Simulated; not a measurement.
# F6ZrSn, Hartree-Fock: a self-consistent calculation at fixed positions

Program: an electronic-structure code (development build), plane waves with its own PAW datasets. The cell is a known structure type with other elements put in, at an estimated volume. It was generated, and needn't be a real material.

## Input

Lengths are in Å, energies in eV and positions fractional. Keys for the starting density, mixing and convergence are left out.

```yaml
crystal:
  lattice:
    - [0.0, 4.189, 4.189]
    - [4.189, 0.0, 4.189]
    - [4.189, 4.189, 0.0]
  atoms:
    - { symbol: F, position: [0.24575, 0.75425, 0.24575] }
    - { symbol: F, position: [0.24575, 0.75425, 0.75425] }
    - { symbol: F, position: [0.75425, 0.24575, 0.75425] }
    - { symbol: F, position: [0.75425, 0.24575, 0.24575] }
    - { symbol: F, position: [0.24575, 0.24575, 0.75425] }
    - { symbol: F, position: [0.75425, 0.75425, 0.24575] }
    - { symbol: Zr, position: [0.0, 0.0, 0.0] }
    - { symbol: Sn, position: [0.5, 0.5, 0.5] }
kpoints:
  mp_grid: { grid: [2, 2, 2], shift: [0, 0, 0] }
magnetization:
  spin_polarized: false
scf:
  occupations: { method: fermi_dirac }
hamiltonian:
  pseudopotentials: { kind: paw }
  xc: hf
basis:
  ecutwfc: 420
```

## Result

The hybrid ran on the mesh above. Its free energy and density were then corrected to a 4×4×4 mesh, by adding the change that a PBE run showed between the two meshes.

- Free energy: -14908.2343 eV per cell, -1863.5293 eV per atom (its zero depends on the PAW datasets)
- Valence electrons: 68
- k-points at the start of the run: 3
- Spin: not polarised

Electrons near each atom are the smooth valence density's integral over a sphere (radii in Å: F 0.96, Zr 1.40, Sn 1.40). The spheres may overlap, only waves up to 11 Å⁻¹ are summed, and the values aren't ionic charges.

| Atom | Electrons |
|---|---|
| F 1 | 6.89 |
| F 2 | 6.89 |
| F 3 | 6.89 |
| F 4 | 6.89 |
| F 5 | 6.89 |
| F 6 | 6.89 |
| Zr 7 | 9.85 |
| Sn 8 | 12.31 |

Long-wave Fourier components of the smooth valence density, as its integral over the cell times exp(-iG·r), in electrons:

| h k l | d, Å | Re | Im |
|---|---|---|---|
| 0 0 1 | 4.837 | -1.54 | 0.00 |
| 0 1 0 | 4.837 | -1.54 | 0.00 |
| 1 0 0 | 4.837 | -1.54 | 0.00 |
| 1 1 1 | 4.837 | -1.54 | 0.00 |
| 0 1 1 | 4.189 | 30.2 | 0.00 |
| 1 0 1 | 4.189 | 30.2 | 0.00 |
| 1 1 0 | 4.189 | 30.2 | 0.00 |
| 0 1 -1 | 2.962 | 2.50 | 0.00 |
| 1 0 -1 | 2.962 | 2.50 | 0.00 |
| 1 1 2 | 2.962 | 2.50 | 0.00 |
| 1 2 1 | 2.962 | 2.50 | 0.00 |
| 1 -1 0 | 2.962 | 2.50 | 0.00 |
| 2 1 1 | 2.962 | 2.50 | 0.00 |
| 0 1 2 | 2.526 | -2.66 | 0.00 |

This state isn't known to be the ground state.
